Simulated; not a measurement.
# La4Ir4B4, r2SCAN: a self-consistent calculation at fixed positions

Program: an electronic-structure code (development build), plane waves with its own PAW datasets. The cell is a known structure type with other elements put in, at an estimated volume. It was generated, and needn't be a real material.

## Input

Lengths are in Å, energies in eV and positions fractional. Keys for the starting density, mixing and convergence are left out.

```yaml
crystal:
  lattice:
    - [6.077126, 0.0, 0.0]
    - [0.0, 6.077126, 0.0]
    - [0.0, 0.0, 6.077126]
  atoms:
    - { symbol: La, position: [0.1325, 0.1325, 0.1325] }
    - { symbol: La, position: [0.3675, 0.8675, 0.6325] }
    - { symbol: La, position: [0.6325, 0.3675, 0.8675] }
    - { symbol: La, position: [0.8675, 0.6325, 0.3675] }
    - { symbol: Ir, position: [0.423, 0.423, 0.423] }
    - { symbol: Ir, position: [0.077, 0.577, 0.923] }
    - { symbol: Ir, position: [0.923, 0.077, 0.577] }
    - { symbol: Ir, position: [0.577, 0.923, 0.077] }
    - { symbol: B, position: [0.839, 0.839, 0.839] }
    - { symbol: B, position: [0.661, 0.161, 0.339] }
    - { symbol: B, position: [0.339, 0.661, 0.161] }
    - { symbol: B, position: [0.161, 0.339, 0.661] }
kpoints:
  mp_grid: { grid: [3, 3, 3], shift: [0.5, 0.5, 0.5] }
magnetization:
  spin_polarized: false
scf:
  occupations: { method: fermi_dirac }
  lower_state_search: "off"
hamiltonian:
  pseudopotentials: { kind: paw }
  xc: r2scan
basis:
  ecutwfc: 500
```

## Result

- Free energy: -73487.0499 eV per cell, -6123.9208 eV per atom (its zero depends on the PAW datasets)
- Energy extrapolated to zero smearing: -73486.9056 eV per cell
- Valence electrons: 124
- k-points at the start of the run: 4
- Spin: not polarised

Electrons near each atom are the smooth valence density's integral over a sphere (radii in Å: La 1.40, Ir 1.40, B 1.15). The spheres may overlap, only waves up to 11 Å⁻¹ are summed, and the values aren't ionic charges.

| Atom | Electrons |
|---|---|
| La 1 | 8.27 |
| La 2 | 8.27 |
| La 3 | 8.27 |
| La 4 | 8.27 |
| Ir 5 | 16.20 |
| Ir 6 | 16.20 |
| Ir 7 | 16.20 |
| Ir 8 | 16.20 |
| B 9 | 2.75 |
| B 10 | 2.75 |
| B 11 | 2.75 |
| B 12 | 2.75 |

Long-wave Fourier components of the smooth valence density, as its integral over the cell times exp(-iG·r), in electrons:

| h k l | d, Å | Re | Im |
|---|---|---|---|
| 0 1 1 | 4.297 | 0.00 | 12.4 |
| 0 1 -1 | 4.297 | 0.00 | 12.4 |
| 1 0 1 | 4.297 | 0.00 | 12.4 |
| 1 0 -1 | 4.297 | 0.00 | -12.4 |
| 1 1 0 | 4.297 | 0.00 | 12.4 |
| 1 -1 0 | 4.297 | 0.00 | 12.4 |
| 1 1 1 | 3.509 | -24.7 | 8.63 |
| 1 1 -1 | 3.509 | -24.7 | -8.63 |
| 1 -1 1 | 3.509 | -24.7 | -8.63 |
| 1 -1 -1 | 3.509 | -24.7 | 8.63 |
| 0 0 2 | 3.039 | 19.1 | 0.00 |
| 0 2 0 | 3.039 | 19.1 | 0.00 |
| 2 0 0 | 3.039 | 19.1 | 0.00 |
| 0 1 2 | 2.718 | 0.00 | -32.9 |

This state isn't known to be the ground state.
